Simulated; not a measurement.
# Ta2V2O8, LDA +U: a self-consistent calculation at fixed positions

Program: an electronic-structure code (development build), plane waves with its own PAW datasets. The cell is a known structure type with other elements put in, at an estimated volume. It was generated, and needn't be a real material.

## Input

Lengths are in Å, energies in eV and positions fractional. Keys for the starting density, mixing and convergence are left out.

```yaml
crystal:
  lattice:
    - [0.0, 3.782536, 0.0]
    - [6.078002, -1.891268, 0.0]
    - [1.968401, 0.0, -6.152971]
  atoms:
    - { symbol: Ta, position: [0.1055, 0.211, 0.7673] }
    - { symbol: Ta, position: [0.8945, 0.789, 0.2327] }
    - { symbol: V, position: [0.1996, 0.3992, 0.1824] }
    - { symbol: V, position: [0.8004, 0.6008, 0.8176] }
    - { symbol: O, position: [0.141, 0.282, 0.474] }
    - { symbol: O, position: [0.859, 0.718, 0.526] }
    - { symbol: O, position: [0.262, 0.524, 0.86] }
    - { symbol: O, position: [0.738, 0.476, 0.14] }
    - { symbol: O, position: [0.058, 0.116, 0.134] }
    - { symbol: O, position: [0.942, 0.884, 0.866] }
    - { symbol: O, position: [0.64, 0.28, 0.8] }
    - { symbol: O, position: [0.36, 0.72, 0.2] }
kpoints:
  mp_grid: { grid: [5, 3, 3], shift: [0.0, 0.0, 0.0] }
magnetization:
  spin_polarized: false
scf:
  occupations: { method: gaussian, width: 0.0125 }
  lower_state_search: "off"
hamiltonian:
  pseudopotentials: { kind: paw }
  xc: lda
  hubbard:
    projectors: all-electron-ortho-atomic
    sites: [{ species: V, l: d, u_eff: 1.17 }]
basis:
  ecutwfc: 420
```

## Result

- Free energy: -29536.0683 eV per cell, -2461.3390 eV per atom (its zero depends on the PAW datasets)
- Energy extrapolated to zero smearing: -29536.0677 eV per cell
- Valence electrons: 100
- k-points at the start of the run: 23
- Spin: not polarised

Electrons near each atom are the smooth valence density's integral over a sphere (radii in Å: Ta 1.40, V 1.40, O 0.95). The spheres may overlap, only waves up to 11 Å⁻¹ are summed, and the values aren't ionic charges.

| Atom | Electrons |
|---|---|
| Ta 1 | 12.19 |
| Ta 2 | 12.19 |
| V 3 | 13.71 |
| V 4 | 13.71 |
| O 5 | 5.82 |
| O 6 | 5.82 |
| O 7 | 5.80 |
| O 8 | 5.80 |
| O 9 | 5.82 |
| O 10 | 5.82 |
| O 11 | 5.84 |
| O 12 | 5.84 |

Eigenvalues of the Hubbard occupation matrices (for one spin):

- V 3 3d: 0.26 0.28 0.34 0.39 0.45
- V 4 3d: 0.26 0.28 0.34 0.39 0.45

Long-wave Fourier components of the smooth valence density, as the integral over the cell of the density times exp(-iG·r), in electrons:

| h k l | d, Å | Re | Im |
|---|---|---|---|
| 0 0 1 | 6.153 | 18.7 | 0.00 |
| 0 1 0 | 5.789 | -20.0 | 0.00 |
| 0 1 1 | 5.054 | 2.39 | 0.00 |
| 0 1 -1 | 3.692 | -12.4 | 0.00 |
| 1 0 0 | 3.595 | 26.3 | 0.00 |
| 1 -1 0 | 3.595 | 26.3 | 0.00 |
| 1 0 1 | 3.241 | -8.72 | 0.00 |
| 1 -1 -1 | 3.241 | -8.72 | 0.00 |
| 0 1 2 | 3.142 | 2.48 | 0.00 |
| 0 0 2 | 3.076 | -25.4 | 0.00 |
| 0 2 1 | 2.994 | 25.6 | 0.00 |
| 1 0 -1 | 2.984 | 10.5 | 0.00 |
| 1 -1 1 | 2.984 | 10.5 | 0.00 |
| 0 2 0 | 2.894 | -13.0 | 0.00 |

This state isn't known to be the ground state.
